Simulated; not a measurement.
# Ga6La2Pd4, r2SCAN: a self-consistent calculation at fixed positions

Program: an electronic-structure code (development build), plane waves with its own PAW datasets. The cell is a slab in vacuum. It was generated, and needn't be a real material.

## Input

Lengths are in Å, energies in eV and positions fractional. Keys for the starting density, mixing and convergence are left out.

```yaml
crystal:
  lattice:
    - [5.239329, 0.0, 0.0]
    - [-2.684701, 4.563145, 0.0]
    - [0.0, 0.0, 16.418068]
  atoms:
    - { symbol: Ga, position: [0.471622, 0.996852, 0.196151] }
    - { symbol: Ga, position: [0.430857, 0.003052, 0.453876] }
    - { symbol: Ga, position: [0.447142, 0.523691, 0.194705] }
    - { symbol: Ga, position: [0.46606, 0.520658, 0.461445] }
    - { symbol: Ga, position: [0.985252, 0.550555, 0.192904] }
    - { symbol: Ga, position: [0.958158, 0.503993, 0.456149] }
    - { symbol: La, position: [0.004072, 0.002077, 0.061903] }
    - { symbol: La, position: [0.987907, 0.021433, 0.320762] }
    - { symbol: Pd, position: [0.339564, 0.660017, 0.067276] }
    - { symbol: Pd, position: [0.284771, 0.694194, 0.323369] }
    - { symbol: Pd, position: [0.672923, 0.3461, 0.074444] }
    - { symbol: Pd, position: [0.596513, 0.303078, 0.312604] }
kpoints:
  mp_grid: { grid: [4, 4, 1], shift: [0.5, 0.0, 0.0] }
magnetization:
  spin_polarized: false
scf:
  occupations: { method: fermi_dirac, width: 0.0395 }
  lower_state_search: "off"
hamiltonian:
  pseudopotentials: { kind: paw }
  xc: r2scan
basis:
  ecutwfc: 500
```

## Result

- Free energy: -63217.8641 eV per cell, -5268.1553 eV per atom (its zero depends on the PAW datasets)
- Energy extrapolated to zero smearing: -63217.8487 eV per cell
- Valence electrons: 172
- k-points at the start of the run: 8
- Spin: not polarised

Electrons near each atom are the smooth valence density's integral over a sphere (radii in Å: Ga 1.40, La 1.40, Pd 1.40). The spheres may overlap, only waves up to 11 Å⁻¹ are summed, and the values aren't ionic charges.

| Atom | Electrons |
|---|---|
| Ga 1 | 12.53 |
| Ga 2 | 12.10 |
| Ga 3 | 12.44 |
| Ga 4 | 11.97 |
| Ga 5 | 12.47 |
| Ga 6 | 12.05 |
| La 7 | 8.21 |
| La 8 | 8.30 |
| Pd 9 | 17.46 |
| Pd 10 | 17.63 |
| Pd 11 | 17.45 |
| Pd 12 | 17.59 |

Long-wave Fourier components of the smooth valence density, as its integral over the cell times exp(-iG·r), in electrons:

| h k l | d, Å | Re | Im |
|---|---|---|---|
| 0 0 1 | 16.418 | -1.43 | -107 |
| 0 0 2 | 8.209 | 3.13 | -5.02 |
| 0 0 3 | 5.473 | -5.60 | -34.4 |
| 1 -1 0 | 4.572 | -37.4 | -9.92 |
| 0 1 0 | 4.563 | -33.9 | 5.94 |
| 1 0 0 | 4.516 | -36.8 | -13.5 |
| 1 -1 1 | 4.404 | -3.48 | 30.6 |
| 1 -1 -1 | 4.404 | 11.4 | -20.1 |
| 0 1 1 | 4.396 | 2.87 | 19.7 |
| 0 1 -1 | 4.396 | -4.26 | -18.9 |
| 1 0 1 | 4.354 | -7.00 | 29.1 |
| 1 0 -1 | 4.354 | 11.3 | -18.3 |
| 0 0 4 | 4.104 | 9.37 | -9.08 |
| 1 -1 2 | 3.994 | 6.65 | 1.61 |

This state isn't known to be the ground state.
